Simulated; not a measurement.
# Ge2Ru2Er, RPBE: a self-consistent calculation at fixed positions

Program: an electronic-structure code (development build), plane waves with its own PAW datasets. The cell is a known structure type with other elements put in, at an estimated volume. It was generated, and needn't be a real material.

## Input

Lengths are in Å, energies in eV and positions fractional. Keys for the starting density, mixing and convergence are left out.

```yaml
crystal:
  lattice:
    - [0.0, 4.13790621, 0.0]
    - [4.13790621, 0.0, 0.0]
    - [2.06895311, 2.06895311, -5.04288061]
  atoms:
    - { symbol: Ge, position: [0.378, 0.378, 0.244] }
    - { symbol: Ge, position: [0.622, 0.622, 0.756] }
    - { symbol: Ru, position: [0.75, 0.25, 0.5] }
    - { symbol: Ru, position: [0.25, 0.75, 0.5] }
    - { symbol: Er, position: [0.0, 0.0, 0.0] }
kpoints:
  mp_grid: { grid: [5, 5, 4], shift: [0.0, 0.0, 0.0] }
magnetization:
  spin_polarized: false
scf:
  occupations: { method: cold, width: 0.0114 }
  lower_state_search: "off"
hamiltonian:
  pseudopotentials: { kind: paw }
  xc: rpbe
basis:
  ecutwfc: 420
```

## Result

- Free energy: -32473.3162 eV per cell, -6494.6632 eV per atom (its zero depends on the PAW datasets)
- Energy extrapolated to zero smearing: -32473.3163 eV per cell
- Valence electrons: 82
- k-points at the start of the run: 33
- Spin: not polarised

Electrons near each atom are the smooth valence density's integral over a sphere (radii in Å: Ge 1.40, Ru 1.40, Er 1.40). The spheres may overlap, only waves up to 11 Å⁻¹ are summed, and the values aren't ionic charges.

| Atom | Electrons |
|---|---|
| Ge 1 | 13.49 |
| Ge 2 | 13.49 |
| Ru 3 | 15.40 |
| Ru 4 | 15.40 |
| Er 5 | 20.03 |

Long-wave Fourier components of the smooth valence density, as its integral over the cell times exp(-iG·r), in electrons:

| h k l | d, Å | Re | Im |
|---|---|---|---|
| 0 0 1 | 5.043 | -7.20 | 0.00 |
| 0 1 0 | 3.828 | 0.92 | 0.00 |
| 0 1 1 | 3.828 | 0.92 | 0.00 |
| 1 0 0 | 3.828 | 0.92 | 0.00 |
| 1 0 1 | 3.828 | 0.92 | 0.00 |
| 1 -1 0 | 2.926 | 14.5 | 0.00 |
| 1 1 1 | 2.926 | 14.5 | 0.00 |
| 0 1 2 | 2.609 | 25.0 | 0.00 |
| 0 1 -1 | 2.609 | 25.0 | 0.00 |
| 1 0 2 | 2.609 | 25.0 | 0.00 |
| 1 0 -1 | 2.609 | 25.0 | 0.00 |
| 1 -1 1 | 2.531 | 29.7 | 0.00 |
| 1 -1 -1 | 2.531 | 29.7 | 0.00 |
| 1 1 0 | 2.531 | 29.7 | 0.00 |

This state isn't known to be the ground state.
